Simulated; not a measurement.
# Bi2La, a composed functional: a self-consistent calculation at fixed positions

Program: an electronic-structure code (development build), plane waves with its own PAW datasets. The cell is a known structure type with other elements put in, then strained and with its atoms displaced. It was generated, and needn't be a real material.

## Input

Lengths are in Å, energies in eV and positions fractional. Keys for the starting density, mixing and convergence are left out.

```yaml
crystal:
  lattice:
    - [5.214539, 0.068071, 0.063041]
    - [-2.548318, 4.465995, 0.038575]
    - [0.046391, 0.059562, 3.883847]
  atoms:
    - { symbol: Bi, position: [0.342238, 0.647652, 0.418896] }
    - { symbol: Bi, position: [0.594584, 0.339254, 0.524404] }
    - { symbol: La, position: [0.085603, 0.10414, 0.96896] }
kpoints:
  mp_grid: { grid: [2, 2, 3], shift: [0, 0, 0] }
magnetization:
  spin_polarized: false
scf:
  occupations: { method: methfessel_paxton, width: 0.0185 }
hamiltonian:
  pseudopotentials: { kind: paw }
  xc:
    exchange: hjs_pbesol
    correlation: pbesol
    exx: { coeff: 0.184, omega: 0.234 }
basis:
  ecutwfc: 420
```

## Result

The hybrid ran on the mesh above. Its free energy and density were then corrected to a 4×4×5 mesh, by adding the change that a PBEsol run showed between the two meshes.

- Free energy: -30729.3619 eV per cell, -10243.1206 eV per atom (its zero depends on the PAW datasets)
- Valence electrons: 41
- k-points at the start of the run: 8
- Spin: not polarised

Electrons near each atom are the smooth valence density's integral over a sphere (radii in Å: Bi 1.40, La 1.40). The spheres may overlap, only waves up to 11 Å⁻¹ are summed, and the values aren't ionic charges.

| Atom | Electrons |
|---|---|
| Bi 1 | 13.13 |
| Bi 2 | 13.17 |
| La 3 | 8.30 |

Long-wave Fourier components of the smooth valence density, as its integral over the cell times exp(-iG·r), in electrons:

| h k l | d, Å | Re | Im |
|---|---|---|---|
| 1 0 0 | 4.561 | -9.56 | -6.61 |
| 0 1 0 | 4.497 | -7.24 | -4.64 |
| 1 -1 0 | 4.460 | 2.43 | 0.12 |
| 0 0 1 | 3.882 | -13.0 | -2.25 |
| 1 0 1 | 3.010 | 10.1 | 1.14 |
| 0 1 1 | 2.984 | 15.8 | 1.01 |
| 1 -1 1 | 2.935 | 10.9 | 3.71 |
| 1 -1 -1 | 2.921 | 1.58 | -0.26 |
| 1 0 -1 | 2.905 | 16.3 | -2.18 |
| 0 1 -1 | 2.895 | 6.40 | -3.33 |
| 1 1 0 | 2.628 | 13.9 | 0.31 |
| 2 -1 0 | 2.606 | 13.2 | 2.60 |
| 1 -2 0 | 2.571 | 14.1 | 3.49 |
| 2 0 0 | 2.280 | 0.81 | -1.96 |

This state isn't known to be the ground state.
